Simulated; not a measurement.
# Be4Au, r2SCAN: a self-consistent calculation at fixed positions

Program: an electronic-structure code (development build), plane waves with its own PAW datasets. The cell is a crystal's, with a point defect. It was generated, and needn't be a real material.

## Input

Lengths are in Å, energies in eV and positions fractional. Keys for the starting density, mixing and convergence are left out.

```yaml
crystal:
  lattice:
    - [0.027566, 3.167726, 3.165203]
    - [2.953516, 0.113625, 3.079144]
    - [3.076426, 3.204577, -0.009285]
  atoms:
    - { symbol: Be, position: [0.651051, 0.604998, 0.611444] }
    - { symbol: Be, position: [0.120802, 0.665249, 0.611259] }
    - { symbol: Be, position: [0.654479, 0.086914, 0.661798] }
    - { symbol: Au, position: [0.0614, 0.991388, 0.980352] }
    - { symbol: Be, position: [0.264329, 0.250569, 0.251893] }
kpoints:
  mp_grid: { grid: [5, 5, 5], shift: [0.5, 0.5, 0.5] }
magnetization:
  spin_polarized: false
scf:
  occupations: { method: fermi_dirac }
  lower_state_search: "off"
hamiltonian:
  pseudopotentials: { kind: paw }
  xc: r2scan
basis:
  ecutwfc: 500
```

## Result

- Free energy: -13535.7182 eV per cell, -2707.1436 eV per atom (its zero depends on the PAW datasets)
- Energy extrapolated to zero smearing: -13535.6930 eV per cell
- Valence electrons: 27
- k-points at the start of the run: 63
- Spin: not polarised

Electrons near each atom are the smooth valence density's integral over a sphere (radii in Å: Be 1.31, Au 1.40). The spheres may overlap, only waves up to 11 Å⁻¹ are summed, and the values aren't ionic charges.

| Atom | Electrons |
|---|---|
| Be 1 | 2.08 |
| Be 2 | 2.16 |
| Be 3 | 2.17 |
| Au 4 | 18.02 |
| Be 5 | 1.67 |

Long-wave Fourier components of the smooth valence density, as its integral over the cell times exp(-iG·r), in electrons:

| h k l | d, Å | Re | Im |
|---|---|---|---|
| 0 0 1 | 3.628 | 11.6 | 2.76 |
| 1 1 1 | 3.609 | 12.3 | -2.42 |
| 1 0 0 | 3.566 | 11.9 | -4.93 |
| 0 1 0 | 3.436 | 12.6 | 0.81 |
| 1 0 1 | 3.126 | 10.7 | -3.68 |
| 1 1 0 | 3.125 | 11.0 | -3.29 |
| 0 1 1 | 2.997 | 11.0 | 1.56 |
| 2 1 1 | 2.239 | 6.94 | -4.74 |
| 1 1 2 | 2.219 | 8.43 | -0.79 |
| 1 0 -1 | 2.199 | 7.28 | -4.00 |
| 0 1 -1 | 2.182 | 8.17 | -0.67 |
| 1 2 1 | 2.129 | 7.72 | -1.25 |
| 1 -1 0 | 2.112 | 6.99 | -3.30 |
| 2 1 2 | 1.912 | 5.74 | -2.85 |

This state isn't known to be the ground state.
